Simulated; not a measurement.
# Au2ZrIn, a composed functional: a self-consistent calculation at fixed positions

Program: an electronic-structure code (development build), plane waves with its own PAW datasets. The cell is a known structure type with other elements put in, at an estimated volume, with no exact symmetry. It was generated, and needn't be a real material.

## Input

Lengths are in Å, energies in eV and positions fractional. Keys for the starting density, mixing and convergence are left out.

```yaml
crystal:
  lattice:
    - [0.00277824, 3.28135138, 3.2821034]
    - [3.28333627, 0.00123287, 3.28364877]
    - [3.28373849, 3.28329796, 0.00083166]
  atoms:
    - { symbol: Au, position: [0.289616, 0.248855, 0.230261] }
    - { symbol: Au, position: [0.737187, 0.781611, 0.75163] }
    - { symbol: Zr, position: [0.9759, 0.00753, 0.021309] }
    - { symbol: In, position: [0.514566, 0.503036, 0.438925] }
kpoints:
  mp_grid: { grid: [5, 5, 5], shift: [0.5, 0.0, 0.0] }
magnetization:
  spin_polarized: false
scf:
  occupations: { method: cold, width: 0.2695 }
  lower_state_search: "off"
hamiltonian:
  pseudopotentials: { kind: paw }
  xc: { exchange: r2scan, correlation: pbe }
basis:
  ecutwfc: 500
```

## Result

- Free energy: -36130.6327 eV per cell, -9032.6582 eV per atom (its zero depends on the PAW datasets)
- Energy extrapolated to zero smearing: -36130.6325 eV per cell
- Valence electrons: 63
- k-points at the start of the run: 63
- Spin: not polarised

Electrons near each atom are the smooth valence density's integral over a sphere (radii in Å: Au 1.40, Zr 1.40, In 1.40). The spheres may overlap, only waves up to 11 Å⁻¹ are summed, and the values aren't ionic charges.

| Atom | Electrons |
|---|---|
| Au 1 | 18.18 |
| Au 2 | 18.17 |
| Zr 3 | 10.14 |
| In 4 | 11.75 |

Long-wave Fourier components of the smooth valence density, as its integral over the cell times exp(-iG·r), in electrons:

| h k l | d, Å | Re | Im |
|---|---|---|---|
| 1 1 1 | 3.792 | -1.39 | -2.64 |
| 0 0 1 | 3.790 | 0.87 | -4.29 |
| 0 1 0 | 3.790 | 1.25 | -0.45 |
| 1 0 0 | 3.787 | -6.17 | 2.36 |
| 1 1 0 | 3.283 | -10.3 | 4.34 |
| 0 1 1 | 3.282 | -10.9 | 2.68 |
| 1 0 1 | 3.282 | -10.9 | 3.16 |
| 1 1 2 | 2.322 | 26.2 | 1.68 |
| 1 2 1 | 2.322 | 26.8 | -2.69 |
| 0 1 -1 | 2.321 | 26.8 | -4.60 |
| 2 1 1 | 2.321 | 26.8 | -2.08 |
| 1 0 -1 | 2.320 | 26.1 | -3.93 |
| 1 -1 0 | 2.320 | 26.8 | 0.57 |
| 1 2 2 | 1.980 | 1.67 | -3.84 |

This state isn't known to be the ground state.
